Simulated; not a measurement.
# Eu2Rb2O4, r2SCAN +U: a self-consistent calculation at fixed positions

Program: an electronic-structure code (development build), plane waves with its own PAW datasets. The cell is a known structure type with other elements put in, at an estimated volume. It was generated, and needn't be a real material.

## Input

Lengths are in Å, energies in eV and positions fractional. Keys for the starting density, mixing and convergence are left out.

```yaml
crystal:
  lattice:
    - [1.856848, 1.072051, 6.66247]
    - [-1.856848, 3.216154, 0.0]
    - [1.856848, 5.360257, -6.66247]
  atoms:
    - { symbol: Eu, position: [0.0, 0.5, 0.5], spin: 7.0 }
    - { symbol: Eu, position: [0.5, 0.5, 0.0], spin: 7.0 }
    - { symbol: Rb, position: [0.0, 0.0, 0.0], spin: 0.0 }
    - { symbol: Rb, position: [0.5, 0.0, 0.5], spin: 0.0 }
    - { symbol: O, position: [0.44, 0.22, 0.78], spin: 0.0 }
    - { symbol: O, position: [0.94, 0.22, 0.28], spin: 0.0 }
    - { symbol: O, position: [0.06, 0.78, 0.72], spin: 0.0 }
    - { symbol: O, position: [0.56, 0.78, 0.22], spin: 0.0 }
kpoints:
  mp_grid: { grid: [4, 6, 3], shift: [0.5, 0.0, 0.0] }
magnetization:
  spin_polarized: true
scf:
  occupations: { method: fermi_dirac }
hamiltonian:
  pseudopotentials: { kind: paw }
  xc: r2scan
  hubbard:
    projectors: all-electron-ortho-atomic
    sites: [{ species: Eu, l: f, u_eff: 3.29 }]
    double_counting: amf
basis:
  ecutwfc: 500
```

## Result

- Free energy: -26404.4800 eV per cell, -3300.5600 eV per atom (its zero depends on the PAW datasets)
- Energy extrapolated to zero smearing: -26404.4800 eV per cell
- Valence electrons: 76
- k-points at the start of the run: 36 (the crystal's symmetry wasn't imposed)
- Spin: collinear, with every site's spin moment under 0.01 μB

Electrons near each atom are the smooth valence density's integral over a sphere (radii in Å: Eu 1.40, Rb 1.40, O 0.95). The spheres may overlap, only waves up to 11 Å⁻¹ are summed, and the values aren't ionic charges.

| Atom | Electrons |
|---|---|
| Eu 1 | 14.65 |
| Eu 2 | 14.65 |
| Rb 3 | 7.47 |
| Rb 4 | 7.47 |
| O 5 | 5.65 |
| O 6 | 5.65 |
| O 7 | 5.65 |
| O 8 | 5.65 |

Long-wave Fourier components of the smooth valence density, as its integral over the cell times exp(-iG·r), in electrons:

| h k l | d, Å | Re | Im |
|---|---|---|---|
| 1 0 -1 | 6.662 | -27.2 | 0.00 |
| 2 0 -2 | 3.331 | 21.7 | 0.00 |
| 0 1 0 | 3.175 | -7.40 | 0.00 |
| 1 0 1 | 3.175 | -7.40 | 0.00 |
| 0 1 2 | 3.175 | -7.40 | 0.00 |
| 0 0 2 | 3.062 | 10.5 | 0.00 |
| 1 -1 -1 | 3.062 | 10.5 | 0.00 |
| 1 1 1 | 3.062 | 10.5 | 0.00 |
| 1 1 -1 | 2.704 | 37.1 | 0.00 |
| 2 0 0 | 2.704 | 37.1 | 0.00 |
| 1 -1 -3 | 2.704 | 37.1 | 0.00 |
| 1 0 -3 | 2.506 | 3.05 | 0.00 |
| 2 -1 -2 | 2.506 | 3.05 | 0.00 |
| 2 1 0 | 2.506 | 3.05 | 0.00 |

This state isn't known to be the ground state.
